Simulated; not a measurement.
# Br6Sn2Rh2, r2SCAN: a self-consistent calculation at fixed positions

Program: an electronic-structure code (development build), plane waves with its own PAW datasets. The cell is a known structure type with other elements put in, then strained and with its atoms displaced. It was generated, and needn't be a real material.

## Input

Lengths are in Å, energies in eV and positions fractional. Keys for the starting density, mixing and convergence are left out.

```yaml
crystal:
  lattice:
    - [7.538361, 0.053503, -0.071981]
    - [0.053503, 7.339492, 0.089383]
    - [-0.051114, 0.063471, 5.308806]
  atoms:
    - { symbol: Br, position: [0.997198, 0.999368, 0.99494] }
    - { symbol: Br, position: [0.497984, 0.50263, 0.005686] }
    - { symbol: Br, position: [0.770112, 0.272892, 0.495391] }
    - { symbol: Br, position: [0.716678, 0.781011, 0.506222] }
    - { symbol: Br, position: [0.229011, 0.723158, 0.501968] }
    - { symbol: Br, position: [0.272861, 0.227307, 0.491116] }
    - { symbol: Sn, position: [0.993716, 0.005004, 0.500761] }
    - { symbol: Sn, position: [0.495343, 0.500376, 0.499995] }
    - { symbol: Rh, position: [0.49177, 0.001442, 0.995108] }
    - { symbol: Rh, position: [0.000373, 0.502623, 0.989102] }
kpoints:
  mp_grid: { grid: [3, 3, 4], shift: [0.5, 0.5, 0.5] }
magnetization:
  spin_polarized: false
scf:
  occupations: { method: cold, width: 0.243 }
  lower_state_search: "off"
hamiltonian:
  pseudopotentials: { kind: paw }
  xc: r2scan
basis:
  ecutwfc: 500
```

## Result

- Free energy: -41659.7948 eV per cell, -4165.9795 eV per atom (its zero depends on the PAW datasets)
- Energy extrapolated to zero smearing: -41659.8391 eV per cell
- Valence electrons: 104
- k-points at the start of the run: 18
- Spin: not polarised

Electrons near each atom are the smooth valence density's integral over a sphere (radii in Å: Br 1.40, Sn 1.40, Rh 1.40). The spheres may overlap, only waves up to 11 Å⁻¹ are summed, and the values aren't ionic charges.

| Atom | Electrons |
|---|---|
| Br 1 | 6.16 |
| Br 2 | 6.16 |
| Br 3 | 6.17 |
| Br 4 | 6.14 |
| Br 5 | 6.16 |
| Br 6 | 6.14 |
| Sn 7 | 12.25 |
| Sn 8 | 12.28 |
| Rh 9 | 15.65 |
| Rh 10 | 15.65 |

Long-wave Fourier components of the smooth valence density, as its integral over the cell times exp(-iG·r), in electrons:

| h k l | d, Å | Re | Im |
|---|---|---|---|
| 1 0 0 | 7.537 | -0.56 | -0.76 |
| 0 1 0 | 7.337 | 0.15 | -0.18 |
| 0 0 1 | 5.307 | -4.11 | 1.29 |
| 1 1 0 | 5.296 | 3.72 | 0.23 |
| 1 -1 0 | 5.219 | 3.42 | 0.97 |
| 1 0 -1 | 4.379 | 0.65 | -1.62 |
| 0 1 1 | 4.351 | -0.70 | 0.40 |
| 1 0 1 | 4.300 | 0.20 | 0.10 |
| 0 1 -1 | 4.251 | 0.53 | 0.68 |
| 1 -1 -1 | 3.780 | -35.4 | -1.04 |
| 2 0 0 | 3.768 | 36.7 | 2.24 |
| 1 1 1 | 3.756 | -35.6 | -1.83 |
| 1 1 -1 | 3.742 | -35.5 | 0.59 |
| 0 2 0 | 3.669 | 36.4 | -1.16 |

This state isn't known to be the ground state.
